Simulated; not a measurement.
# I2Cu2, BLYP: a self-consistent calculation at fixed positions

Program: an electronic-structure code (development build), plane waves with its own PAW datasets. The cell is a crystal's, with a point defect. It was generated, and needn't be a real material.

## Input

Lengths are in Å, energies in eV and positions fractional. Keys for the starting density, mixing and convergence are left out.

```yaml
crystal:
  lattice:
    - [4.315658, 5.3e-05, 0.007194]
    - [-2.157783, 3.744868, 0.016401]
    - [0.011834, 0.037986, 7.084188]
  atoms:
    - { symbol: I, position: [0.336179, 0.669811, 0.0059] }
    - { symbol: Cu, position: [0.658619, 0.338469, 0.480435] }
    - { symbol: I, position: [0.330227, 0.698504, 0.368611] }
    - { symbol: Cu, position: [0.656632, 0.321237, 0.87115] }
kpoints:
  mp_grid: { grid: [5, 5, 3], shift: [0.5, 0.0, 0.0] }
magnetization:
  spin_polarized: false
scf:
  occupations: { method: fermi_dirac, width: 0.0152 }
  lower_state_search: "off"
hamiltonian:
  pseudopotentials: { kind: paw }
  xc: blyp
basis:
  ecutwfc: 420
```

## Result

- Free energy: -28327.0477 eV per cell, -7081.7619 eV per atom (its zero depends on the PAW datasets)
- Energy extrapolated to zero smearing: -28327.0475 eV per cell
- Valence electrons: 72
- k-points at the start of the run: 38
- Spin: not polarised

Electrons near each atom are the smooth valence density's integral over a sphere (radii in Å: I 1.40, Cu 1.40). The spheres may overlap, only waves up to 11 Å⁻¹ are summed, and the values aren't ionic charges.

| Atom | Electrons |
|---|---|
| I 1 | 15.24 |
| Cu 2 | 18.37 |
| I 3 | 15.27 |
| Cu 4 | 18.29 |

Long-wave Fourier components of the smooth valence density, as its integral over the cell times exp(-iG·r), in electrons:

| h k l | d, Å | Re | Im |
|---|---|---|---|
| 0 0 1 | 7.084 | -0.60 | -0.80 |
| 0 1 0 | 3.745 | -24.7 | -6.13 |
| 1 -1 0 | 3.739 | -28.9 | -8.99 |
| 1 0 0 | 3.739 | -29.2 | 5.98 |
| 0 0 2 | 3.542 | 24.8 | 29.9 |
| 0 1 1 | 3.325 | 16.8 | 4.89 |
| 1 0 1 | 3.318 | -14.7 | -7.80 |
| 1 -1 -1 | 3.310 | -13.4 | 7.80 |
| 1 -1 1 | 3.304 | 14.7 | 9.43 |
| 0 1 -1 | 3.296 | -15.8 | 6.92 |
| 1 0 -1 | 3.296 | 15.3 | -5.79 |
| 0 1 2 | 2.587 | -3.38 | -13.7 |
| 1 0 2 | 2.582 | -17.9 | -9.55 |
| 1 -1 -2 | 2.575 | -17.9 | 9.62 |

This state isn't known to be the ground state.
